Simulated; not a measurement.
# I2Cd4As6, r2SCAN: a self-consistent calculation at fixed positions

Program: an electronic-structure code (development build), plane waves with its own PAW datasets. The cell is strained, with displaced atoms. It was generated, and needn't be a real material.

## Input

Lengths are in Å, energies in eV and positions fractional. Keys for the starting density, mixing and convergence are left out.

```yaml
crystal:
  lattice:
    - [4.065545, 4.728451, -0.036613]
    - [4.215194, -4.860037, -0.043534]
    - [1.5168, -0.02856, -7.729676]
  atoms:
    - { symbol: I, position: [0.588794, 0.872537, 0.959321] }
    - { symbol: I, position: [0.845207, 0.622224, 0.448823] }
    - { symbol: Cd, position: [0.134437, 0.837792, 0.984897] }
    - { symbol: Cd, position: [0.863654, 0.157113, 0.484575] }
    - { symbol: Cd, position: [0.624865, 0.349016, 0.914611] }
    - { symbol: Cd, position: [0.332762, 0.644445, 0.41082] }
    - { symbol: As, position: [0.163491, 0.07363, 0.652793] }
    - { symbol: As, position: [0.068855, 0.157415, 0.188636] }
    - { symbol: As, position: [0.055134, 0.482913, 0.958137] }
    - { symbol: As, position: [0.455735, 0.047621, 0.47183] }
    - { symbol: As, position: [0.433473, 0.321265, 0.239181] }
    - { symbol: As, position: [0.320141, 0.384688, 0.7384] }
kpoints:
  mp_grid: { grid: [3, 3, 3], shift: [0.5, 0.5, 0.0] }
magnetization:
  spin_polarized: false
scf:
  occupations: { method: fermi_dirac }
  lower_state_search: "off"
hamiltonian:
  pseudopotentials: { kind: paw }
  xc: r2scan
basis:
  ecutwfc: 500
```

## Result

- Free energy: -77318.0332 eV per cell, -6443.1694 eV per atom (its zero depends on the PAW datasets)
- Energy extrapolated to zero smearing: -77318.0328 eV per cell
- Valence electrons: 204
- k-points at the start of the run: 14
- Spin: not polarised

Electrons near each atom are the smooth valence density's integral over a sphere (radii in Å: I 1.40, Cd 1.40, As 1.40). The spheres may overlap, only waves up to 11 Å⁻¹ are summed, and the values aren't ionic charges.

| Atom | Electrons |
|---|---|
| I 1 | 15.14 |
| I 2 | 15.13 |
| Cd 3 | 18.86 |
| Cd 4 | 18.89 |
| Cd 5 | 18.76 |
| Cd 6 | 18.65 |
| As 7 | 14.45 |
| As 8 | 14.08 |
| As 9 | 14.22 |
| As 10 | 14.38 |
| As 11 | 14.15 |
| As 12 | 14.24 |

Long-wave Fourier components of the smooth valence density, as the integral over the cell of the density times exp(-iG·r), in electrons:

| h k l | d, Å | Re | Im |
|---|---|---|---|
| 0 0 1 | 7.715 | -2.54 | -1.72 |
| 0 1 0 | 6.286 | 0.42 | -22.9 |
| 1 0 0 | 6.099 | -1.33 | -25.6 |
| 0 1 1 | 5.298 | -5.77 | 6.78 |
| 1 0 1 | 5.181 | 3.08 | -3.36 |
| 1 -1 0 | 4.792 | 1.62 | -5.63 |
| 0 1 -1 | 4.536 | -12.2 | 7.62 |
| 1 0 -1 | 4.467 | 1.15 | -1.38 |
| 1 -1 -1 | 4.073 | -12.6 | -16.3 |
| 1 -1 1 | 4.069 | 3.20 | -15.8 |
| 1 1 0 | 4.054 | 14.4 | 2.69 |
| 1 1 1 | 3.930 | -1.19 | 4.33 |
| 0 0 2 | 3.857 | 50.4 | 34.2 |
| 0 1 2 | 3.546 | -7.00 | 7.18 |

This state isn't known to be the ground state.
